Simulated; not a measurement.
# H8K4N4, PBE: a self-consistent calculation at fixed positions

Program: an electronic-structure code (development build), plane waves with its own PAW datasets. The cell is a slab in vacuum. It was generated, and needn't be a real material.

## Input

Lengths are in Å, energies in eV and positions fractional. Keys for the starting density, mixing and convergence are left out.

```yaml
crystal:
  lattice:
    - [4.446654, 0.0, 0.0]
    - [0.007483, 3.728712, 0.0]
    - [0.0, 0.0, 19.259108]
  atoms:
    - { symbol: H, position: [0.216236, 0.02125, 0.114645] }
    - { symbol: H, position: [0.124485, 0.059975, 0.426017] }
    - { symbol: H, position: [0.618807, 0.510352, 0.195569] }
    - { symbol: H, position: [0.456483, 0.554125, 0.504172] }
    - { symbol: H, position: [0.662273, 0.958271, 0.192448] }
    - { symbol: H, position: [0.493838, 0.970527, 0.504038] }
    - { symbol: H, position: [0.233279, 0.444932, 0.12069] }
    - { symbol: H, position: [0.08383, 0.454939, 0.423469] }
    - { symbol: K, position: [0.139868, 0.254407, 0.246276] }
    - { symbol: K, position: [0.962571, 0.26834, 0.557545] }
    - { symbol: K, position: [0.751085, 0.743002, 0.063616] }
    - { symbol: K, position: [0.584786, 0.74391, 0.379312] }
    - { symbol: "N", position: [0.238776, 0.238923, 0.083353] }
    - { symbol: "N", position: [0.110749, 0.2449, 0.385296] }
    - { symbol: "N", position: [0.609055, 0.76595, 0.221529] }
    - { symbol: "N", position: [0.448923, 0.727615, 0.531736] }
kpoints:
  mp_grid: { grid: [4, 5, 1], shift: [0.0, 0.5, 0.0] }
magnetization:
  spin_polarized: false
scf:
  occupations: { method: fermi_dirac }
  lower_state_search: "off"
hamiltonian:
  pseudopotentials: { kind: paw }
  xc: pbe
basis:
  ecutwfc: 420
```

## Result

- Free energy: -7817.0552 eV per cell, -488.5660 eV per atom (its zero depends on the PAW datasets)
- Energy extrapolated to zero smearing: -7817.0546 eV per cell
- Valence electrons: 64
- k-points at the start of the run: 11
- Spin: not polarised

Electrons near each atom are the smooth valence density's integral over a sphere (radii in Å: H 0.66, K 1.40, N 1.02). The spheres may overlap, only waves up to 11 Å⁻¹ are summed, and the values aren't ionic charges.

| Atom | Electrons |
|---|---|
| H 1 | 0.99 |
| H 2 | 0.94 |
| H 3 | 0.88 |
| H 4 | 1.40 |
| H 5 | 1.13 |
| H 6 | 0.89 |
| H 7 | 0.93 |
| H 8 | 0.89 |
| K 9 | 7.89 |
| K 10 | 7.85 |
| K 11 | 7.85 |
| K 12 | 7.88 |
| N 13 | 5.15 |
| N 14 | 5.11 |
| N 15 | 5.23 |
| N 16 | 5.34 |

Long-wave Fourier components of the smooth valence density, as its integral over the cell times exp(-iG·r), in electrons:

| h k l | d, Å | Re | Im |
|---|---|---|---|
| 0 0 1 | 19.259 | -11.3 | -29.0 |
| 0 0 2 | 9.630 | 8.96 | -8.27 |
| 0 0 3 | 6.420 | -4.57 | -2.59 |
| 0 0 4 | 4.815 | 0.42 | -13.1 |
| 1 0 0 | 4.447 | -0.02 | -1.00 |
| 1 0 1 | 4.333 | -2.23 | 4.66 |
| 1 0 -1 | 4.333 | 1.91 | 0.34 |
| 1 0 2 | 4.037 | 1.68 | -0.05 |
| 1 0 -2 | 4.037 | -1.23 | 5.02 |
| 0 0 5 | 3.852 | 5.55 | -1.20 |
| 0 1 0 | 3.729 | -1.07 | -0.08 |
| 0 1 1 | 3.661 | 2.11 | 1.81 |
| 0 1 -1 | 3.661 | 0.65 | 2.92 |
| 1 0 3 | 3.655 | 3.15 | 5.51 |

This state isn't known to be the ground state.
